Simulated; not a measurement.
# K2MnSe2O6, PBE +U: a self-consistent calculation at fixed positions

Program: an electronic-structure code (development build), plane waves with its own PAW datasets. The cell is strained, with displaced atoms. It was generated, and needn't be a real material.

## Input

Lengths are in Å, energies in eV and positions fractional. Keys for the starting density, mixing and convergence are left out.

```yaml
crystal:
  lattice:
    - [2.958846, 5.036118, 0.073128]
    - [-2.749924, 4.915497, 0.112356]
    - [-0.113111, -3.198533, 6.231428]
  atoms:
    - { symbol: K, position: [0.21553, 0.185644, 0.575356] }
    - { symbol: K, position: [0.783859, 0.810964, 0.428613] }
    - { symbol: Mn, position: [0.015031, 0.993219, 0.989715] }
    - { symbol: Se, position: [0.606033, 0.644877, 0.894146] }
    - { symbol: Se, position: [0.377821, 0.385356, 0.128643] }
    - { symbol: O, position: [0.727767, 0.271166, 0.774682] }
    - { symbol: O, position: [0.759851, 0.746909, 0.757345] }
    - { symbol: O, position: [0.282094, 0.74947, 0.764153] }
    - { symbol: O, position: [0.244879, 0.710814, 0.213682] }
    - { symbol: O, position: [0.751631, 0.250113, 0.2358] }
    - { symbol: O, position: [0.258893, 0.237448, 0.221566] }
kpoints:
  mp_grid: { grid: [4, 4, 3], shift: [0.5, 0.0, 0.5] }
magnetization:
  spin_polarized: false
scf:
  occupations: { method: gaussian, width: 0.0855 }
  lower_state_search: "off"
hamiltonian:
  pseudopotentials: { kind: paw }
  xc: pbe
  hubbard:
    projectors: all-electron-ortho-atomic
    sites: [{ species: Mn, l: d, u_eff: 3.01 }]
basis:
  ecutwfc: 420
```

## Result

- Free energy: -21310.8453 eV per cell, -1937.3496 eV per atom (its zero depends on the PAW datasets)
- Energy extrapolated to zero smearing: -21310.8258 eV per cell
- Valence electrons: 101
- k-points at the start of the run: 24
- Spin: not polarised

Electrons near each atom are the smooth valence density's integral over a sphere (radii in Å: K 1.40, Mn 1.40, Se 1.40, O 0.95). The spheres may overlap, only waves up to 11 Å⁻¹ are summed, and the values aren't ionic charges.

| Atom | Electrons |
|---|---|
| K 1 | 7.83 |
| K 2 | 7.85 |
| Mn 3 | 14.06 |
| Se 4 | 16.22 |
| Se 5 | 17.03 |
| O 6 | 5.63 |
| O 7 | 5.57 |
| O 8 | 5.79 |
| O 9 | 5.92 |
| O 10 | 5.61 |
| O 11 | 5.72 |

Eigenvalues of the Hubbard occupation matrices (for one spin):

- Mn 3 3d: 0.12 0.13 0.54 0.98 0.99

Long-wave Fourier components of the smooth valence density, as its integral over the cell times exp(-iG·r), in electrons:

| h k l | d, Å | Re | Im |
|---|---|---|---|
| 0 0 1 | 6.289 | 25.3 | -0.27 |
| 1 0 0 | 4.877 | -5.97 | -2.03 |
| 1 1 -1 | 4.762 | 1.90 | -1.50 |
| 0 1 0 | 4.742 | -1.85 | 2.04 |
| 1 1 0 | 4.467 | 12.7 | -0.30 |
| 1 0 -1 | 4.435 | 11.1 | -2.13 |
| 0 1 -1 | 4.266 | 12.4 | -0.87 |
| 1 0 1 | 3.455 | -18.7 | -2.18 |
| 0 1 1 | 3.439 | -20.9 | 4.63 |
| 1 1 -2 | 3.358 | -21.2 | -5.15 |
| 0 0 2 | 3.145 | -7.29 | -0.90 |
| 1 1 1 | 3.062 | 38.5 | -1.23 |
| 1 0 -2 | 3.012 | 36.1 | -0.04 |
| 0 1 -2 | 2.936 | 34.9 | -0.08 |

This state isn't known to be the ground state.
